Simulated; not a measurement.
# Se2Au6Cs2, a composed functional: a self-consistent calculation at fixed positions

Program: an electronic-structure code (development build), plane waves with its own PAW datasets. The cell is a known structure type with other elements put in, at an estimated volume. It was generated, and needn't be a real material.

## Input

Lengths are in Å, energies in eV and positions fractional. Keys for the starting density, mixing and convergence are left out.

```yaml
crystal:
  lattice:
    - [0.0, 7.223817, 0.0]
    - [7.223817, 0.0, 0.0]
    - [3.611908, 3.611908, -5.263829]
  atoms:
    - { symbol: Se, position: [0.0, 0.0, 0.0] }
    - { symbol: Se, position: [0.5, 0.5, 0.0] }
    - { symbol: Au, position: [0.222, 0.222, 0.0] }
    - { symbol: Au, position: [0.222, 0.778, 0.0] }
    - { symbol: Au, position: [0.778, 0.778, 0.0] }
    - { symbol: Au, position: [0.778, 0.222, 0.0] }
    - { symbol: Au, position: [0.7122, 0.7122, 0.5756] }
    - { symbol: Au, position: [0.2878, 0.2878, 0.4244] }
    - { symbol: Cs, position: [0.75, 0.25, 0.5] }
    - { symbol: Cs, position: [0.25, 0.75, 0.5] }
kpoints:
  mp_grid: { grid: [3, 3, 4], shift: [0.5, 0.5, 0.0] }
magnetization:
  spin_polarized: false
scf:
  occupations: { method: fermi_dirac }
  lower_state_search: "off"
hamiltonian:
  pseudopotentials: { kind: paw }
  xc:
    exchange: { pbe: { weight: 1.0, kappa: 0.911, mu: 0.1357 } }
    correlation: pbesol
basis:
  ecutwfc: 420
```

## Result

- Free energy: -100232.7419 eV per cell, -10023.2742 eV per atom (its zero depends on the PAW datasets)
- Energy extrapolated to zero smearing: -100232.6561 eV per cell
- Valence electrons: 164
- k-points at the start of the run: 14
- Spin: not polarised

Electrons near each atom are the smooth valence density's integral over a sphere (radii in Å: Se 1.40, Au 1.40, Cs 1.40). The spheres may overlap, only waves up to 11 Å⁻¹ are summed, and the values aren't ionic charges.

| Atom | Electrons |
|---|---|
| Se 1 | 15.92 |
| Se 2 | 15.46 |
| Au 3 | 17.90 |
| Au 4 | 17.90 |
| Au 5 | 17.90 |
| Au 6 | 17.90 |
| Au 7 | 17.93 |
| Au 8 | 17.93 |
| Cs 9 | 6.69 |
| Cs 10 | 6.69 |

Long-wave Fourier components of the smooth valence density, as its integral over the cell times exp(-iG·r), in electrons:

| h k l | d, Å | Re | Im |
|---|---|---|---|
| 0 1 0 | 5.956 | 3.80 | 0.00 |
| 0 1 1 | 5.956 | 3.80 | 0.00 |
| 1 0 0 | 5.956 | 3.80 | 0.00 |
| 1 0 1 | 5.956 | 3.80 | 0.00 |
| 0 0 1 | 5.264 | 51.2 | 0.00 |
| 1 1 1 | 5.108 | 49.4 | 0.00 |
| 1 -1 0 | 5.108 | 49.4 | 0.00 |
| 1 1 0 | 3.666 | 9.87 | 0.00 |
| 1 1 2 | 3.666 | 9.87 | 0.00 |
| 1 -1 1 | 3.666 | 9.87 | 0.00 |
| 1 -1 -1 | 3.666 | 9.87 | 0.00 |
| 0 2 1 | 3.612 | 8.45 | 0.00 |
| 2 0 1 | 3.612 | 8.45 | 0.00 |
| 0 1 -1 | 3.156 | 24.6 | 0.00 |

This state isn't known to be the ground state.
